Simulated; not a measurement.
# Pd2Tl4, a composed functional: a self-consistent calculation at fixed positions

Program: an electronic-structure code (development build), plane waves with its own PAW datasets. The cell is strained, with displaced atoms. It was generated, and needn't be a real material.

## Input

Lengths are in Å, energies in eV and positions fractional. Keys for the starting density, mixing and convergence are left out.

```yaml
crystal:
  lattice:
    - [-3.409719, 3.383463, 2.962758]
    - [3.306207, -3.466108, 2.938392]
    - [3.424196, 3.480585, -3.059263]
  atoms:
    - { symbol: Pd, position: [0.292699, 0.23368, 0.015761] }
    - { symbol: Pd, position: [0.794244, 0.749105, 0.051442] }
    - { symbol: Tl, position: [0.67228, 0.1845, 0.818702] }
    - { symbol: Tl, position: [0.201835, 0.418378, 0.530082] }
    - { symbol: Tl, position: [0.323692, 0.908277, 0.166411] }
    - { symbol: Tl, position: [0.812812, 0.71306, 0.561396] }
kpoints:
  mp_grid: { grid: [4, 4, 4], shift: [0.0, 0.5, 0.0] }
magnetization:
  spin_polarized: false
scf:
  occupations: { method: fermi_dirac }
  lower_state_search: "off"
hamiltonian:
  pseudopotentials: { kind: paw }
  xc: { exchange: r2scan, correlation: pbe }
basis:
  ecutwfc: 500
```

## Result

- Free energy: -59797.1816 eV per cell, -9966.1969 eV per atom (its zero depends on the PAW datasets)
- Energy extrapolated to zero smearing: -59797.1441 eV per cell
- Valence electrons: 88
- k-points at the start of the run: 32
- Spin: not polarised

Electrons near each atom are the smooth valence density's integral over a sphere (radii in Å: Pd 1.40, Tl 1.40). The spheres may overlap, only waves up to 11 Å⁻¹ are summed, and the values aren't ionic charges.

| Atom | Electrons |
|---|---|
| Pd 1 | 17.54 |
| Pd 2 | 17.37 |
| Tl 3 | 11.31 |
| Tl 4 | 11.26 |
| Tl 5 | 11.55 |
| Tl 6 | 11.36 |

Long-wave Fourier components of the smooth valence density, as its integral over the cell times exp(-iG·r), in electrons:

| h k l | d, Å | Re | Im |
|---|---|---|---|
| 0 0 1 | 4.812 | 19.5 | -0.30 |
| 1 -1 0 | 4.795 | 20.2 | -11.6 |
| 0 1 -1 | 4.535 | 4.19 | 0.27 |
| 1 0 -1 | 4.514 | 3.28 | -1.32 |
| 1 0 0 | 4.412 | -2.05 | -0.42 |
| 0 1 0 | 4.359 | 2.71 | 1.14 |
| 1 -1 1 | 3.431 | 5.25 | -17.3 |
| 1 -1 -1 | 3.364 | 13.6 | -9.87 |
| 1 1 -1 | 2.948 | 2.05 | -6.29 |
| 0 1 -2 | 2.763 | -24.3 | 1.47 |
| 1 0 -2 | 2.741 | 9.35 | -0.74 |
| 1 -2 1 | 2.720 | 12.1 | 7.17 |
| 2 -1 -1 | 2.707 | -21.3 | -7.84 |
| 2 -1 0 | 2.701 | 13.5 | 5.16 |

This state isn't known to be the ground state.
